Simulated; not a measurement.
# U2Cl8, PBE: a self-consistent calculation at fixed positions

Program: an electronic-structure code (development build), plane waves with its own PAW datasets. The cell matches entry 2311070 of the Crystallography Open Database, at 1.045 times its volume per atom.

## Input

Lengths are in Å, energies in eV and positions fractional. Keys for the starting density, mixing and convergence are left out.

```yaml
crystal:
  lattice:
    - [-4.208748, 4.208748, 3.798324]
    - [4.208748, -4.208748, 3.798324]
    - [4.208748, 4.208748, -3.798324]
  atoms:
    - { symbol: U, position: [0.0, 0.0, 0.0] }
    - { symbol: U, position: [0.75, 0.25, 0.5] }
    - { symbol: Cl, position: [0.196, 0.916, 0.28] }
    - { symbol: Cl, position: [0.666, 0.886, 0.22] }
    - { symbol: Cl, position: [0.636, 0.916, 0.72] }
    - { symbol: Cl, position: [0.666, 0.446, 0.78] }
    - { symbol: Cl, position: [0.554, 0.334, 0.22] }
    - { symbol: Cl, position: [0.084, 0.804, 0.72] }
    - { symbol: Cl, position: [0.114, 0.334, 0.78] }
    - { symbol: Cl, position: [0.084, 0.364, 0.28] }
kpoints:
  mp_grid: { grid: [3, 3, 3], shift: [0.0, 0.0, 0.0] }
magnetization:
  spin_polarized: false
scf:
  occupations: { method: fermi_dirac }
  lower_state_search: "off"
hamiltonian:
  pseudopotentials: { kind: paw }
  xc: pbe
basis:
  ecutwfc: 420
```

## Result

- Free energy: -36831.6905 eV per cell, -3683.1690 eV per atom (its zero depends on the PAW datasets)
- Energy extrapolated to zero smearing: -36831.2418 eV per cell
- Valence electrons: 84
- k-points at the start of the run: 6
- Spin: not polarised

Electrons near each atom are the smooth valence density's integral over a sphere (radii in Å: U 1.40, Cl 1.28). The spheres may overlap, only waves up to 11 Å⁻¹ are summed, and the values aren't ionic charges.

| Atom | Electrons |
|---|---|
| U 1 | 11.08 |
| U 2 | 11.08 |
| Cl 3 | 6.30 |
| Cl 4 | 6.30 |
| Cl 5 | 6.30 |
| Cl 6 | 6.30 |
| Cl 7 | 6.30 |
| Cl 8 | 6.30 |
| Cl 9 | 6.30 |
| Cl 10 | 6.30 |

Long-wave Fourier components of the smooth valence density, as the integral over the cell of the density times exp(-iG·r), in electrons:

| h k l | d, Å | Re | Im |
|---|---|---|---|
| 0 1 0 | 5.640 | 11.5 | -11.5 |
| 0 1 -1 | 5.640 | 11.5 | 11.5 |
| 1 0 0 | 5.640 | 11.5 | 11.5 |
| 1 0 -1 | 5.640 | 11.5 | -11.5 |
| 1 -1 1 | 4.209 | 17.7 | 0.00 |
| 1 -1 -1 | 4.209 | 17.7 | 0.00 |
| 0 1 1 | 3.373 | 1.72 | 1.72 |
| 0 1 -2 | 3.373 | 1.72 | -1.72 |
| 1 0 -2 | 3.373 | 1.72 | 1.72 |
| 1 -2 0 | 3.373 | 1.72 | -1.72 |
| 1 -2 1 | 3.373 | 1.72 | 1.72 |
| 2 -1 0 | 3.373 | 1.72 | -1.72 |
| 2 -1 -1 | 3.373 | 1.72 | 1.72 |
| 1 0 1 | 3.373 | 1.72 | -1.72 |

This state isn't known to be the ground state.
